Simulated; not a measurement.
# SmPt3, PBE: a self-consistent calculation at fixed positions

Program: an electronic-structure code (development build), plane waves with its own PAW datasets. The cell is strained, with displaced atoms. It was generated, and needn't be a real material.

## Input

Lengths are in Å, energies in eV and positions fractional. Keys for the starting density, mixing and convergence are left out.

```yaml
crystal:
  lattice:
    - [4.071231, -0.011164, 0.011516]
    - [-0.011164, 4.101111, 0.024308]
    - [0.011516, 0.024308, 4.083334]
  atoms:
    - { symbol: Sm, position: [0.05012, 0.991393, 0.980713] }
    - { symbol: Pt, position: [0.008714, 0.542111, 0.504702] }
    - { symbol: Pt, position: [0.436679, 0.98227, 0.46312] }
    - { symbol: Pt, position: [0.530262, 0.590107, 0.044459] }
kpoints:
  mp_grid: { grid: [5, 5, 5], shift: [0.0, 0.0, 0.0] }
magnetization:
  spin_polarized: false
scf:
  occupations: { method: fermi_dirac, width: 0.0628 }
  lower_state_search: "off"
hamiltonian:
  pseudopotentials: { kind: paw }
  xc: pbe
basis:
  ecutwfc: 420
```

## Result

- Free energy: -45809.8753 eV per cell, -11452.4688 eV per atom (its zero depends on the PAW datasets)
- Energy extrapolated to zero smearing: -45809.6958 eV per cell
- Valence electrons: 70
- k-points at the start of the run: 63
- Spin: not polarised

Electrons near each atom are the smooth valence density's integral over a sphere (radii in Å: Sm 1.40, Pt 1.40). The spheres may overlap, only waves up to 11 Å⁻¹ are summed, and the values aren't ionic charges.

| Atom | Electrons |
|---|---|
| Sm 1 | 14.28 |
| Pt 2 | 17.15 |
| Pt 3 | 17.36 |
| Pt 4 | 17.27 |

Long-wave Fourier components of the smooth valence density, as its integral over the cell times exp(-iG·r), in electrons:

| h k l | d, Å | Re | Im |
|---|---|---|---|
| 0 1 0 | 4.101 | 0.09 | 13.0 |
| 0 0 1 | 4.083 | -2.65 | -5.10 |
| 1 0 0 | 4.071 | -1.65 | -6.91 |
| 0 1 1 | 2.911 | 1.43 | 2.78 |
| 1 -1 0 | 2.897 | -2.77 | -4.38 |
| 1 0 1 | 2.891 | -3.18 | 10.2 |
| 1 1 0 | 2.881 | -3.42 | -11.1 |
| 0 1 -1 | 2.876 | -1.91 | 1.30 |
| 1 0 -1 | 2.875 | -3.02 | -2.44 |
| 1 1 1 | 2.368 | 24.5 | -5.27 |
| 1 -1 -1 | 2.368 | 28.6 | 4.44 |
| 1 -1 1 | 2.358 | 29.7 | 4.79 |
| 1 1 -1 | 2.341 | 28.8 | -6.24 |
| 0 2 0 | 2.050 | 20.2 | -7.31 |

This state isn't known to be the ground state.
